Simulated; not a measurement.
# Ir2Si2Gd, HSE06: a self-consistent calculation at fixed positions

Program: an electronic-structure code (development build), plane waves with its own PAW datasets. The cell is a known structure type with other elements put in, at an estimated volume. It was generated, and needn't be a real material.

## Input

Lengths are in Å, energies in eV and positions fractional. Keys for the starting density, mixing and convergence are left out.

```yaml
crystal:
  lattice:
    - [0.0, 4.05089271, 0.0]
    - [4.05089271, 0.0, 0.0]
    - [2.02544586, 2.02544586, -4.9930765]
  atoms:
    - { symbol: Ir, position: [0.75, 0.25, 0.5], spin: 1.0 }
    - { symbol: Ir, position: [0.25, 0.75, 0.5], spin: 1.0 }
    - { symbol: Si, position: [0.375, 0.375, 0.25], spin: 0.0 }
    - { symbol: Si, position: [0.625, 0.625, 0.75], spin: 0.0 }
    - { symbol: Gd, position: [0.0, 0.0, 0.0], spin: 7.0 }
kpoints:
  mp_grid: { grid: [3, 3, 2], shift: [0, 0, 0] }
magnetization:
  spin_polarized: true
scf:
  occupations: { method: gaussian, width: 0.0105 }
hamiltonian:
  pseudopotentials: { kind: paw }
  xc: hse06
basis:
  ecutwfc: 420
```

## Result

The hybrid ran on the mesh above. Its free energy and density were then corrected to a 5×5×4 mesh, by adding the change that a PBE run showed between the two meshes.

- Free energy: -34487.5921 eV per cell, -6897.5184 eV per atom (its zero depends on the PAW datasets)
- Valence electrons: 60
- k-points at the start of the run: 8
- Spin: collinear
- Total spin moment of the cell: about 7.0 μB

Electrons near each atom are the smooth valence density's integral over a sphere (radii in Å: Ir 1.40, Si 1.40, Gd 1.40). The spheres may overlap, only waves up to 11 Å⁻¹ are summed, and the values aren't ionic charges. The spin moments are the program's own, from other spheres that don't overlap.

| Atom | Electrons | Spin moment, μB |
|---|---|---|
| Ir 1 | 16.38 | -0.02 |
| Ir 2 | 16.38 | -0.02 |
| Si 3 | 4.11 | -0.01 |
| Si 4 | 4.11 | -0.01 |
| Gd 5 | 15.68 | 7.04 |

Long-wave Fourier components of the smooth valence density, as its integral over the cell times exp(-iG·r), in electrons:

| h k l | d, Å | Re | Im |
|---|---|---|---|
| 0 0 1 | 4.993 | -13.5 | 0.00 |
| 0 1 1 | 3.754 | 9.76 | 0.00 |
| 1 0 1 | 3.754 | 9.76 | 0.00 |
| 0 1 0 | 3.754 | 9.76 | 0.00 |
| 1 0 0 | 3.754 | 9.76 | 0.00 |
| 1 -1 0 | 2.864 | -7.30 | 0.00 |
| 1 1 1 | 2.864 | -7.30 | 0.00 |
| 0 1 2 | 2.572 | 9.79 | 0.00 |
| 0 1 -1 | 2.572 | 9.81 | 0.00 |
| 1 0 2 | 2.572 | 9.79 | 0.00 |
| 1 0 -1 | 2.572 | 9.81 | 0.00 |
| 0 0 2 | 2.497 | 23.4 | 0.00 |
| 1 -1 1 | 2.485 | 24.5 | 0.00 |
| 1 1 0 | 2.485 | 24.5 | 0.00 |

This state isn't known to be the ground state.
